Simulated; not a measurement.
# Ge2ThRu2, PBE: a self-consistent calculation at fixed positions

Program: an electronic-structure code (development build), plane waves with its own PAW datasets. The cell matches entry 1539361 of the Crystallography Open Database, at 1.002 times its volume per atom.

## Input

Lengths are in Å, energies in eV and positions fractional. Keys for the starting density, mixing and convergence are left out.

```yaml
crystal:
  lattice:
    - [0.0, 4.266079, 0.0]
    - [4.266079, 0.0, 0.0]
    - [2.133039, 2.133039, -4.973424]
  atoms:
    - { symbol: Ge, position: [0.375, 0.375, 0.25] }
    - { symbol: Ge, position: [0.625, 0.625, 0.75] }
    - { symbol: Th, position: [0.0, 0.0, 0.0] }
    - { symbol: Ru, position: [0.75, 0.25, 0.5] }
    - { symbol: Ru, position: [0.25, 0.75, 0.5] }
kpoints:
  mp_grid: { grid: [5, 5, 4], shift: [0.5, 0.5, 0.5] }
magnetization:
  spin_polarized: false
scf:
  occupations: { method: methfessel_paxton, width: 0.0316 }
  lower_state_search: "off"
hamiltonian:
  pseudopotentials: { kind: paw }
  xc: pbe
basis:
  ecutwfc: 420
```

## Result

- Free energy: -33584.3351 eV per cell, -6716.8670 eV per atom (its zero depends on the PAW datasets)
- Energy extrapolated to zero smearing: -33584.3350 eV per cell
- Valence electrons: 72
- k-points at the start of the run: 30
- Spin: not polarised

Electrons near each atom are the smooth valence density's integral over a sphere (radii in Å: Ge 1.40, Th 1.40, Ru 1.40). The spheres may overlap, only waves up to 11 Å⁻¹ are summed, and the values aren't ionic charges.

| Atom | Electrons |
|---|---|
| Ge 1 | 13.50 |
| Ge 2 | 13.50 |
| Th 3 | 8.48 |
| Ru 4 | 15.38 |
| Ru 5 | 15.38 |

Long-wave Fourier components of the smooth valence density, as its integral over the cell times exp(-iG·r), in electrons:

| h k l | d, Å | Re | Im |
|---|---|---|---|
| 0 0 1 | 4.973 | -18.8 | 0.00 |
| 0 1 0 | 3.921 | -9.68 | 0.00 |
| 0 1 1 | 3.921 | -9.68 | 0.00 |
| 1 0 0 | 3.921 | -9.68 | 0.00 |
| 1 0 1 | 3.921 | -9.68 | 0.00 |
| 1 1 1 | 3.017 | 3.73 | 0.00 |
| 1 -1 0 | 3.017 | 3.72 | 0.00 |
| 0 1 2 | 2.618 | 15.3 | 0.00 |
| 0 1 -1 | 2.618 | 15.3 | 0.00 |
| 1 0 2 | 2.618 | 15.3 | 0.00 |
| 1 0 -1 | 2.618 | 15.3 | 0.00 |
| 1 1 0 | 2.579 | 19.1 | 0.00 |
| 1 1 2 | 2.579 | 19.1 | 0.00 |
| 1 -1 1 | 2.579 | 19.1 | 0.00 |

This state isn't known to be the ground state.
